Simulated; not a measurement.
# Te2Pd6Ni, a composed functional: a self-consistent calculation at fixed positions

Program: an electronic-structure code (development build), plane waves with its own PAW datasets. The cell is a known structure type with other elements put in, at an estimated volume. It was generated, and needn't be a real material.

## Input

Lengths are in Å, energies in eV and positions fractional. Keys for the starting density, mixing and convergence are left out.

```yaml
crystal:
  lattice:
    - [7.387703, 0.0, 0.0]
    - [-3.693852, 6.397942, 0.0]
    - [0.0, 0.0, 3.456014]
  atoms:
    - { symbol: Te, position: [0.3333, 0.6667, 0.5] }
    - { symbol: Te, position: [0.6667, 0.3333, 0.5] }
    - { symbol: Pd, position: [0.5961, 0.0, 0.0] }
    - { symbol: Pd, position: [0.4039, 0.4039, 0.0] }
    - { symbol: Pd, position: [0.0, 0.5961, 0.0] }
    - { symbol: Pd, position: [0.2428, 0.0, 0.5] }
    - { symbol: Pd, position: [0.7572, 0.7572, 0.5] }
    - { symbol: Pd, position: [0.0, 0.2428, 0.5] }
    - { symbol: Ni, position: [0.0, 0.0, 0.0] }
kpoints:
  mp_grid: { grid: [3, 3, 5], shift: [0.0, 0.0, 0.0] }
magnetization:
  spin_polarized: false
scf:
  occupations: { method: fermi_dirac }
  lower_state_search: "off"
hamiltonian:
  pseudopotentials: { kind: paw }
  xc:
    exchange: { pbe: { weight: 1.0, kappa: 0.674, mu: 0.2668 } }
    correlation: lyp
basis:
  ecutwfc: 420
```

## Result

- Free energy: -61886.5046 eV per cell, -6876.2783 eV per atom (its zero depends on the PAW datasets)
- Energy extrapolated to zero smearing: -61886.3521 eV per cell
- Valence electrons: 158
- k-points at the start of the run: 12
- Spin: not polarised

Electrons near each atom are the smooth valence density's integral over a sphere (radii in Å: Te 1.40, Pd 1.40, Ni 1.38). The spheres may overlap, only waves up to 11 Å⁻¹ are summed, and the values aren't ionic charges.

| Atom | Electrons |
|---|---|
| Te 1 | 14.13 |
| Te 2 | 14.13 |
| Pd 3 | 17.20 |
| Pd 4 | 17.20 |
| Pd 5 | 17.20 |
| Pd 6 | 17.23 |
| Pd 7 | 17.23 |
| Pd 8 | 17.23 |
| Ni 9 | 17.70 |

Long-wave Fourier components of the smooth valence density, as its integral over the cell times exp(-iG·r), in electrons:

| h k l | d, Å | Re | Im |
|---|---|---|---|
| 0 1 0 | 6.398 | 10.2 | 0.00 |
| 1 0 0 | 6.398 | 10.2 | 0.00 |
| 1 -1 0 | 6.398 | 10.2 | 0.00 |
| 1 1 0 | 3.694 | 7.22 | 2.18 |
| 1 -2 0 | 3.694 | 7.22 | 2.18 |
| 2 -1 0 | 3.694 | 7.22 | -2.18 |
| 0 0 1 | 3.456 | -6.32 | 0.00 |
| 0 2 0 | 3.199 | 13.0 | 0.00 |
| 2 0 0 | 3.199 | 13.0 | 0.00 |
| 2 -2 0 | 3.199 | 13.0 | 0.00 |
| 0 1 1 | 3.041 | 2.66 | 0.00 |
| 0 1 -1 | 3.041 | 2.66 | 0.00 |
| 1 0 1 | 3.041 | 2.66 | 0.00 |
| 1 0 -1 | 3.041 | 2.66 | 0.00 |

This state isn't known to be the ground state.
